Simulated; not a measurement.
# Tb4N4, PBE: a self-consistent calculation at fixed positions

Program: an electronic-structure code (development build), plane waves with its own PAW datasets. The cell is strained, with displaced atoms. It was generated, and needn't be a real material.

## Input

Lengths are in Å, energies in eV and positions fractional. Keys for the starting density, mixing and convergence are left out.

```yaml
crystal:
  lattice:
    - [-4.762279, 0.006888, -0.004051]
    - [0.004051, 0.018559, 4.776852]
    - [2.376277, 4.787838, 2.40901]
  atoms:
    - { symbol: Tb, position: [0.002667, 0.998822, 0.019436] }
    - { symbol: Tb, position: [0.534804, 0.522104, 0.99793] }
    - { symbol: Tb, position: [0.787828, 0.767601, 0.496063] }
    - { symbol: Tb, position: [0.248401, 0.25607, 0.496896] }
    - { symbol: "N", position: [0.77618, 0.25903, 0.519887] }
    - { symbol: "N", position: [0.237635, 0.772454, 0.512524] }
    - { symbol: "N", position: [0.009715, 0.473794, 0.009154] }
    - { symbol: "N", position: [0.464797, 0.982148, 0.992075] }
kpoints:
  mp_grid: { grid: [4, 4, 4], shift: [0.5, 0.0, 0.0] }
magnetization:
  spin_polarized: false
scf:
  occupations: { method: fermi_dirac }
  lower_state_search: "off"
hamiltonian:
  pseudopotentials: { kind: paw }
  xc: pbe
basis:
  ecutwfc: 420
```

## Result

- Free energy: -41300.9608 eV per cell, -5162.6201 eV per atom (its zero depends on the PAW datasets)
- Energy extrapolated to zero smearing: -41299.6623 eV per cell
- Valence electrons: 96
- k-points at the start of the run: 32
- Spin: not polarised

Electrons near each atom are the smooth valence density's integral over a sphere (radii in Å: Tb 1.40, N 1.02). The spheres may overlap, only waves up to 11 Å⁻¹ are summed, and the values aren't ionic charges.

| Atom | Electrons |
|---|---|
| Tb 1 | 17.20 |
| Tb 2 | 17.20 |
| Tb 3 | 17.22 |
| Tb 4 | 17.19 |
| N 5 | 4.83 |
| N 6 | 4.94 |
| N 7 | 4.87 |
| N 8 | 4.86 |

Long-wave Fourier components of the smooth valence density, as its integral over the cell times exp(-iG·r), in electrons:

| h k l | d, Å | Re | Im |
|---|---|---|---|
| 0 0 1 | 4.782 | -0.07 | -1.46 |
| 0 1 1 | 4.287 | -1.15 | 0.49 |
| 1 0 0 | 4.268 | 5.07 | 1.25 |
| 0 1 0 | 4.260 | 1.58 | 1.77 |
| 1 0 -1 | 4.258 | -4.11 | 4.55 |
| 1 -1 -1 | 3.375 | -0.07 | 3.25 |
| 1 1 0 | 3.370 | 0.09 | -2.64 |
| 1 1 1 | 2.764 | 29.7 | -8.48 |
| 1 -1 -2 | 2.762 | 30.3 | -1.93 |
| 1 -1 0 | 2.753 | 30.5 | -1.97 |
| 1 1 -1 | 2.745 | 29.0 | -8.34 |
| 0 1 2 | 2.661 | 0.33 | -0.77 |
| 1 0 1 | 2.653 | -3.20 | -0.15 |
| 1 0 -2 | 2.646 | 3.18 | 4.35 |

This state isn't known to be the ground state.
